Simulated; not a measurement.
# OsBa2H, PBE with spin-orbit coupling: a self-consistent calculation at fixed positions

Program: an electronic-structure code (development build), plane waves with its own PAW datasets. The cell is a known structure type with other elements put in, at an estimated volume. It was generated, and needn't be a real material.

## Input

Lengths are in Å, energies in eV and positions fractional. Keys for the starting density, mixing and convergence are left out.

```yaml
crystal:
  lattice:
    - [4.08317652, 0.0, 0.0]
    - [-2.04158826, 3.53613667, 0.0]
    - [0.0, -2.35742146, 6.92801313]
  atoms:
    - { symbol: Os, position: [0.5, 0.0, 0.5], spin: 2, spin_axis: [0.0, -0.32214, 0.94669] }
    - { symbol: Ba, position: [0.24004, 0.48008, 0.72012] }
    - { symbol: Ba, position: [0.75996, 0.51992, 0.27988] }
    - { symbol: H, position: [0.0, 0.0, 0.0] }
kpoints:
  mp_grid: { grid: [5, 5, 3], shift: [0.0, 0.5, 0.0] }
magnetization:
  noncollinear: true
  spin_orbit: true
scf:
  occupations: { method: fermi_dirac }
hamiltonian:
  pseudopotentials: { kind: paw_fr }
  xc: pbe
basis:
  ecutwfc: 420
```

## Result

- Free energy: -23334.8689 eV per cell, -5833.7172 eV per atom (its zero depends on the PAW datasets)
- Energy extrapolated to zero smearing: -23334.8053 eV per cell
- Valence electrons: 37
- k-points at the start of the run: 24
- Spin: spinor wavefunctions
- Total spin moment of the cell: about (0.0, -0.5, 0.2) μB

Electrons near each atom are the smooth valence density's integral over a sphere (radii in Å: Os 1.40, Ba 1.40, H 0.66). The spheres may overlap, only waves up to 11 Å⁻¹ are summed, and the values aren't ionic charges. The spin moments are the program's own, under a smooth weight round each atom that overlaps its neighbours', so an atom can show some of a neighbour's spin and they needn't add up to the total.

| Atom | Electrons | Spin moment (x, y, z), μB |
|---|---|---|
| Os 1 | 15.13 | 0.00, -0.34, 0.12 |
| Ba 2 | 7.63 | 0.00, -0.02, 0.01 |
| Ba 3 | 7.63 | 0.00, -0.02, 0.01 |
| H 4 | 0.58 | 0.00, -0.02, 0.01 |

Long-wave Fourier components of the smooth valence density, as its integral over the cell times exp(-iG·r), in electrons:

| h k l | d, Å | Re | Im |
|---|---|---|---|
| 0 0 1 | 6.928 | -16.4 | 0.00 |
| 0 1 -1 | 3.486 | -9.13 | 0.00 |
| 1 0 0 | 3.486 | -9.13 | 0.00 |
| 1 -1 0 | 3.486 | -9.13 | 0.00 |
| 0 0 2 | 3.464 | 3.26 | 0.00 |
| 0 1 0 | 3.348 | 2.84 | 0.00 |
| 1 0 -1 | 3.348 | 2.84 | 0.00 |
| 1 -1 1 | 3.348 | 2.84 | 0.00 |
| 0 1 -2 | 2.923 | 16.1 | 0.00 |
| 1 0 1 | 2.923 | 16.1 | 0.00 |
| 1 -1 -1 | 2.923 | 16.1 | 0.00 |
| 0 1 1 | 2.693 | -5.78 | 0.00 |
| 1 0 -2 | 2.693 | -5.78 | 0.00 |
| 1 -1 2 | 2.693 | -5.78 | 0.00 |

This state isn't known to be the ground state.
